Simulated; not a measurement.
# SmPd2In, a composed functional: a self-consistent calculation at fixed positions

Program: an electronic-structure code (development build), plane waves with its own PAW datasets. The cell is a known structure type with other elements put in, at an estimated volume. It was generated, and needn't be a real material.

## Input

Lengths are in Å, energies in eV and positions fractional. Keys for the starting density, mixing and convergence are left out.

```yaml
crystal:
  lattice:
    - [0.0, 3.383255, 3.383255]
    - [3.383255, 0.0, 3.383255]
    - [3.383255, 3.383255, 0.0]
  atoms:
    - { symbol: Sm, position: [0.5, 0.5, 0.5] }
    - { symbol: Pd, position: [0.25, 0.25, 0.25] }
    - { symbol: Pd, position: [0.75, 0.75, 0.75] }
    - { symbol: In, position: [0.0, 0.0, 0.0] }
kpoints:
  mp_grid: { grid: [5, 5, 5], shift: [0.0, 0.0, 0.0] }
magnetization:
  spin_polarized: false
scf:
  occupations: { method: fermi_dirac }
  lower_state_search: standard
hamiltonian:
  pseudopotentials: { kind: paw }
  xc: { exchange: r2scan, correlation: pbesol }
basis:
  ecutwfc: 500
```

## Result

- Free energy: -27875.9634 eV per cell, -6968.9909 eV per atom (its zero depends on the PAW datasets)
- Energy extrapolated to zero smearing: -27875.8609 eV per cell
- Valence electrons: 65
- k-points at the start of the run: 63 (the crystal's symmetry wasn't imposed)
- Spin: not polarised

Electrons near each atom are the smooth valence density's integral over a sphere (radii in Å: Sm 1.40, Pd 1.40, In 1.40). The spheres may overlap, only waves up to 11 Å⁻¹ are summed, and the values aren't ionic charges.

| Atom | Electrons |
|---|---|
| Sm 1 | 13.85 |
| Pd 2 | 17.37 |
| Pd 3 | 17.37 |
| In 4 | 11.56 |

Long-wave Fourier components of the smooth valence density, as the integral over the cell of the density times exp(-iG·r), in electrons:

| h k l | d, Å | Re | Im |
|---|---|---|---|
| 0 1 0 | 3.907 | -1.57 | 0.00 |
| 1 0 0 | 3.907 | -1.57 | 0.00 |
| 1 1 1 | 3.907 | -1.57 | 0.00 |
| 0 0 1 | 3.907 | -1.57 | 0.00 |
| 0 1 1 | 3.383 | -7.54 | 0.00 |
| 1 0 1 | 3.383 | -7.54 | 0.00 |
| 1 1 0 | 3.383 | -7.54 | 0.00 |
| 1 2 1 | 2.392 | 31.5 | 0.00 |
| 2 1 1 | 2.392 | 31.5 | 0.00 |
| 0 1 -1 | 2.392 | 31.5 | 0.00 |
| 1 0 -1 | 2.392 | 31.5 | 0.00 |
| 1 1 2 | 2.392 | 31.5 | 0.00 |
| 1 -1 0 | 2.392 | 31.5 | 0.00 |
| 0 1 2 | 2.040 | -0.40 | 0.00 |

This state isn't known to be the ground state. Spin polarisation was switched off, and a magnetic state may lie much lower.
